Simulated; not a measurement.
# FNi, a composed functional: a self-consistent calculation at fixed positions

Program: an electronic-structure code (development build), plane waves with its own PAW datasets. The cell is a known structure type with other elements put in, then strained and with its atoms displaced. It was generated, and needn't be a real material.

## Input

Lengths are in Å, energies in eV and positions fractional. Keys for the starting density, mixing and convergence are left out.

```yaml
crystal:
  lattice:
    - [-0.013205, 2.304968, 2.318677]
    - [2.276471, 0.022033, 2.28344]
    - [2.279048, 2.272307, 0.019456]
  atoms:
    - { symbol: F, position: [0.462296, 0.472531, 0.536619] }
    - { symbol: Ni, position: [0.026562, 0.996895, 0.997634] }
kpoints:
  mp_grid: { grid: [7, 7, 7], shift: [0.0, 0.5, 0.0] }
magnetization:
  spin_polarized: false
scf:
  occupations: { method: fermi_dirac }
  lower_state_search: "off"
hamiltonian:
  pseudopotentials: { kind: paw }
  xc: { exchange: { b88: 0.48, rpbe: 0.52 }, correlation: vwn5 }
basis:
  ecutwfc: 420
```

## Result

- Free energy: -6694.8820 eV per cell, -3347.4410 eV per atom (its zero depends on the PAW datasets)
- Energy extrapolated to zero smearing: -6694.8026 eV per cell
- Valence electrons: 25
- k-points at the start of the run: 172
- Spin: not polarised

Electrons near each atom are the smooth valence density's integral over a sphere (radii in Å: F 0.96, Ni 1.38). The spheres may overlap, only waves up to 11 Å⁻¹ are summed, and the values aren't ionic charges.

| Atom | Electrons |
|---|---|
| F 1 | 6.70 |
| Ni 2 | 17.13 |

Long-wave Fourier components of the smooth valence density, as its integral over the cell times exp(-iG·r), in electrons:

| h k l | d, Å | Re | Im |
|---|---|---|---|
| 1 0 0 | 2.669 | 7.74 | -3.34 |
| 1 1 1 | 2.648 | 7.73 | -2.60 |
| 0 0 1 | 2.619 | 7.84 | 1.34 |
| 0 1 0 | 2.615 | 7.78 | -0.62 |
| 1 1 0 | 2.291 | 15.8 | 0.07 |
| 0 1 1 | 2.284 | 16.3 | 0.14 |
| 1 0 1 | 2.277 | 16.1 | -1.75 |
| 2 1 1 | 1.635 | 11.2 | -1.37 |
| 1 0 -1 | 1.623 | 11.3 | -0.23 |
| 1 -1 0 | 1.616 | 11.6 | -1.42 |
| 1 2 1 | 1.612 | 11.5 | 0.05 |
| 1 1 2 | 1.609 | 11.6 | -1.17 |
| 0 1 -1 | 1.596 | 11.3 | 1.19 |
| 2 1 0 | 1.393 | 5.04 | -3.62 |

This state isn't known to be the ground state.
